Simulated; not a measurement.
# BiBa2Sb2, a composed functional: a self-consistent calculation at fixed positions

Program: an electronic-structure code (development build), plane waves with its own PAW datasets. The cell is strained, with displaced atoms. It was generated, and needn't be a real material.

## Input

Lengths are in Å, energies in eV and positions fractional. Keys for the starting density, mixing and convergence are left out.

```yaml
crystal:
  lattice:
    - [-2.51224, 3.943434, 4.733614]
    - [4.89766, -0.053058, -0.020321]
    - [2.427308, 4.014114, -4.829703]
  atoms:
    - { symbol: Bi, position: [0.014602, 0.033655, 0.972389] }
    - { symbol: Ba, position: [0.717274, 0.167574, 0.300126] }
    - { symbol: Ba, position: [0.232776, 0.785888, 0.723152] }
    - { symbol: Sb, position: [0.683799, 0.470696, 0.658732] }
    - { symbol: Sb, position: [0.269467, 0.486261, 0.314091] }
kpoints:
  mp_grid: { grid: [2, 3, 2], shift: [0, 0, 0] }
magnetization:
  spin_polarized: false
scf:
  occupations: { method: fermi_dirac }
hamiltonian:
  pseudopotentials: { kind: paw }
  xc: { preset: r2scan0, exx: 0.16 }
basis:
  ecutwfc: 500
```

## Result

The hybrid ran on the mesh above. Its free energy and density were then corrected to a 3×4×3 mesh, by adding the change that an r2SCAN run showed between the two meshes.

- Free energy: -37341.1256 eV per cell, -7468.2251 eV per atom (its zero depends on the PAW datasets)
- Valence electrons: 65
- k-points at the start of the run: 8
- Spin: not polarised

Electrons near each atom are the smooth valence density's integral over a sphere (radii in Å: Bi 1.40, Ba 1.40, Sb 1.40). The spheres may overlap, only waves up to 11 Å⁻¹ are summed, and the values aren't ionic charges.

| Atom | Electrons |
|---|---|
| Bi 1 | 12.82 |
| Ba 2 | 7.36 |
| Ba 3 | 7.39 |
| Sb 4 | 13.14 |
| Sb 5 | 13.10 |

Long-wave Fourier components of the smooth valence density, as its integral over the cell times exp(-iG·r), in electrons:

| h k l | d, Å | Re | Im |
|---|---|---|---|
| 0 0 1 | 6.186 | -3.26 | 1.44 |
| 1 0 0 | 6.035 | 5.03 | -2.24 |
| 1 0 -1 | 4.770 | 22.6 | -4.23 |
| 1 -1 -1 | 4.372 | -12.2 | 0.98 |
| 0 1 0 | 4.341 | -8.00 | -4.74 |
| 1 -1 0 | 4.211 | 5.14 | 1.19 |
| 0 1 1 | 4.130 | 11.1 | 1.32 |
| 1 0 1 | 3.977 | 4.74 | -2.04 |
| 0 1 -1 | 3.166 | 21.5 | -1.36 |
| 1 -1 -2 | 3.155 | 27.8 | -2.75 |
| 2 -1 -1 | 3.148 | 15.3 | 0.58 |
| 0 0 2 | 3.093 | -8.75 | 1.93 |
| 1 1 0 | 3.091 | 19.4 | 1.10 |
| 2 0 0 | 3.018 | -13.5 | -8.00 |

This state isn't known to be the ground state.
